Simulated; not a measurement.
# Ba2Co3Hf, r2SCAN: a self-consistent calculation at fixed positions

Program: an electronic-structure code (development build), plane waves with its own PAW datasets. The cell is a known structure type with other elements put in, at an estimated volume. It was generated, and needn't be a real material.

## Input

Lengths are in Å, energies in eV and positions fractional. Keys for the starting density, mixing and convergence are left out.

```yaml
crystal:
  lattice:
    - [3.060858, 5.301557, 0.0]
    - [-3.060858, 5.301557, 0.0]
    - [0.0, 0.0, 3.839985]
  atoms:
    - { symbol: Ba, position: [0.3333, 0.3334, 0.0] }
    - { symbol: Ba, position: [0.6666, 0.6667, 0.0] }
    - { symbol: Co, position: [0.5, 0.5, 0.5] }
    - { symbol: Co, position: [0.5, 0.0, 0.5] }
    - { symbol: Co, position: [0.0, 0.5, 0.5] }
    - { symbol: Hf, position: [0.0, 0.0, 0.0] }
kpoints:
  mp_grid: { grid: [4, 4, 5], shift: [0.0, 0.0, 0.5] }
magnetization:
  spin_polarized: false
scf:
  occupations: { method: fermi_dirac, width: 0.0107 }
  lower_state_search: "off"
hamiltonian:
  pseudopotentials: { kind: paw }
  xc: r2scan
basis:
  ecutwfc: 500
```

## Result

- Free energy: -43046.4460 eV per cell, -7174.4077 eV per atom (its zero depends on the PAW datasets)
- Energy extrapolated to zero smearing: -43046.4431 eV per cell
- Valence electrons: 97
- k-points at the start of the run: 21
- Spin: not polarised

Electrons near each atom are the smooth valence density's integral over a sphere (radii in Å: Ba 1.40, Co 1.39, Hf 1.40). The spheres may overlap, only waves up to 11 Å⁻¹ are summed, and the values aren't ionic charges.

| Atom | Electrons |
|---|---|
| Ba 1 | 7.86 |
| Ba 2 | 7.86 |
| Co 3 | 16.74 |
| Co 4 | 16.74 |
| Co 5 | 16.74 |
| Hf 6 | 23.54 |

Long-wave Fourier components of the smooth valence density, as its integral over the cell times exp(-iG·r), in electrons:

| h k l | d, Å | Re | Im |
|---|---|---|---|
| 0 1 0 | 5.302 | 0.07 | 0.00 |
| 1 0 0 | 5.302 | 0.07 | 0.00 |
| 1 1 0 | 5.302 | 0.07 | 0.00 |
| 0 0 1 | 3.840 | -12.6 | 0.00 |
| 0 1 1 | 3.110 | 26.9 | 0.00 |
| 0 1 -1 | 3.110 | 26.9 | 0.00 |
| 1 0 1 | 3.110 | 26.9 | 0.00 |
| 1 0 -1 | 3.110 | 26.9 | 0.00 |
| 1 1 1 | 3.110 | 26.9 | 0.00 |
| 1 1 -1 | 3.110 | 26.9 | 0.00 |
| 1 -1 0 | 3.061 | 11.7 | 0.00 |
| 1 2 0 | 3.061 | 11.7 | 0.00 |
| 2 1 0 | 3.061 | 11.7 | 0.00 |
| 0 2 0 | 2.651 | 48.6 | 0.00 |

This state isn't known to be the ground state.
